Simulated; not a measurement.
# CrI3, HSE06: a self-consistent calculation at fixed positions

Program: an electronic-structure code (development build), plane waves with its own PAW datasets. The cell is a known structure type with other elements put in, at an estimated volume. It was generated, and needn't be a real material.

## Input

Lengths are in Å, energies in eV and positions fractional. Keys for the starting density, mixing and convergence are left out.

```yaml
crystal:
  lattice:
    - [5.667104, 0.0, 0.0]
    - [0.0, 5.667104, 0.0]
    - [0.0, 0.0, 5.667104]
  atoms:
    - { symbol: Cr, position: [0.0, 0.0, 0.0], spin: 3.0 }
    - { symbol: I, position: [0.5, 0.0, 0.0], spin: 0.0 }
    - { symbol: I, position: [0.0, 0.5, 0.0], spin: 0.0 }
    - { symbol: I, position: [0.0, 0.0, 0.5], spin: 0.0 }
kpoints:
  mp_grid: { grid: [2, 2, 2], shift: [0, 0, 0] }
magnetization:
  spin_polarized: true
scf:
  occupations: { method: fermi_dirac, width: 0.0773 }
hamiltonian:
  pseudopotentials: { kind: paw }
  xc: hse06
basis:
  ecutwfc: 420
```

## Result

The hybrid ran on the mesh above. Its free energy and density were then corrected to a 3×3×3 mesh, by adding the change that a PBE run showed between the two meshes.

- Free energy: -25930.3902 eV per cell, -6482.5976 eV per atom (its zero depends on the PAW datasets)
- Valence electrons: 65
- Spin: collinear
- Total spin moment of the cell: about 4.0 μB

Electrons near each atom are the smooth valence density's integral over a sphere (radii in Å: Cr 1.40, I 1.40). The spheres may overlap, only waves up to 11 Å⁻¹ are summed, and the values aren't ionic charges. The spin moments are the program's own, from other spheres that don't overlap.

| Atom | Electrons | Spin moment, μB |
|---|---|---|
| Cr 1 | 12.75 | 3.58 |
| I 2 | 15.09 | 0.15 |
| I 3 | 15.09 | 0.15 |
| I 4 | 15.10 | 0.16 |

Long-wave Fourier components of the smooth valence density, as its integral over the cell times exp(-iG·r), in electrons:

| h k l | d, Å | Re | Im |
|---|---|---|---|
| 0 0 1 | 5.667 | 26.3 | 0.00 |
| 0 1 0 | 5.667 | 26.3 | 0.00 |
| 1 0 0 | 5.667 | 26.3 | 0.00 |
| 0 1 1 | 4.007 | -1.71 | 0.00 |
| 0 1 -1 | 4.007 | -1.71 | 0.00 |
| 1 0 1 | 4.007 | -1.71 | 0.00 |
| 1 0 -1 | 4.007 | -1.71 | 0.00 |
| 1 1 0 | 4.007 | -1.74 | 0.00 |
| 1 -1 0 | 4.007 | -1.74 | 0.00 |
| 1 1 1 | 3.272 | -22.7 | 0.00 |
| 1 1 -1 | 3.272 | -22.7 | 0.00 |
| 1 -1 1 | 3.272 | -22.7 | 0.00 |
| 1 -1 -1 | 3.272 | -22.7 | 0.00 |
| 0 0 2 | 2.834 | 37.8 | 0.00 |

This state isn't known to be the ground state.
